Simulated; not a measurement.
# Pb4Bi6, a composed functional: a self-consistent calculation at fixed positions

Program: an electronic-structure code (development build), plane waves with its own PAW datasets. The cell is a known structure type with other elements put in, at an estimated volume. It was generated, and needn't be a real material.

## Input

Lengths are in Å, energies in eV and positions fractional. Keys for the starting density, mixing and convergence are left out.

```yaml
crystal:
  lattice:
    - [4.658185, 4.770365, 0.0]
    - [4.658185, -4.770365, 0.0]
    - [2.460472, 0.0, -9.049794]
  atoms:
    - { symbol: Pb, position: [0.8777, 0.31344, 0.8396] }
    - { symbol: Pb, position: [0.68656, 0.1223, 0.6604] }
    - { symbol: Pb, position: [0.1223, 0.68656, 0.1604] }
    - { symbol: Pb, position: [0.31344, 0.8777, 0.3396] }
    - { symbol: Bi, position: [0.75921, 0.66429, 0.51484] }
    - { symbol: Bi, position: [0.33571, 0.24079, 0.98516] }
    - { symbol: Bi, position: [0.24079, 0.33571, 0.48516] }
    - { symbol: Bi, position: [0.66429, 0.75921, 0.01484] }
    - { symbol: Bi, position: [0.16063, 0.83937, 0.75] }
    - { symbol: Bi, position: [0.83937, 0.16063, 0.25] }
kpoints:
  mp_grid: { grid: [3, 3, 2], shift: [0.5, 0.5, 0.0] }
magnetization:
  spin_polarized: false
scf:
  occupations: { method: fermi_dirac }
  lower_state_search: "off"
hamiltonian:
  pseudopotentials: { kind: paw }
  xc:
    exchange: { pbe: { weight: 1.0, kappa: 0.526, mu: 0.1491 } }
    correlation: pbe
basis:
  ecutwfc: 420
```

## Result

- Free energy: -120690.6687 eV per cell, -12069.0669 eV per atom (its zero depends on the PAW datasets)
- Energy extrapolated to zero smearing: -120690.5191 eV per cell
- Valence electrons: 146
- k-points at the start of the run: 8
- Spin: not polarised

Electrons near each atom are the smooth valence density's integral over a sphere (radii in Å: Pb 1.40, Bi 1.40). The spheres may overlap, only waves up to 11 Å⁻¹ are summed, and the values aren't ionic charges.

| Atom | Electrons |
|---|---|
| Pb 1 | 11.94 |
| Pb 2 | 11.94 |
| Pb 3 | 11.94 |
| Pb 4 | 11.94 |
| Bi 5 | 12.63 |
| Bi 6 | 12.63 |
| Bi 7 | 12.63 |
| Bi 8 | 12.63 |
| Bi 9 | 12.61 |
| Bi 10 | 12.61 |

Long-wave Fourier components of the smooth valence density, as its integral over the cell times exp(-iG·r), in electrons:

| h k l | d, Å | Re | Im |
|---|---|---|---|
| 0 1 0 | 6.543 | 9.89 | 0.00 |
| 1 0 0 | 6.543 | 9.89 | 0.00 |
| 0 1 1 | 5.860 | 11.3 | 0.00 |
| 1 0 1 | 5.860 | -11.3 | 0.00 |
| 0 1 -1 | 4.878 | -9.80 | 0.00 |
| 1 0 -1 | 4.878 | 9.80 | 0.00 |
| 1 -1 0 | 4.770 | -11.2 | 0.00 |
| 0 0 2 | 4.525 | 3.48 | 0.00 |
| 1 1 0 | 4.495 | -2.15 | 0.00 |
| 1 -1 1 | 4.220 | 7.94 | 0.00 |
| 1 -1 -1 | 4.220 | -7.94 | 0.00 |
| 0 1 2 | 4.106 | -11.8 | 0.00 |
| 1 0 2 | 4.106 | -11.8 | 0.00 |
| 1 1 2 | 3.713 | -31.0 | 0.00 |

This state isn't known to be the ground state.
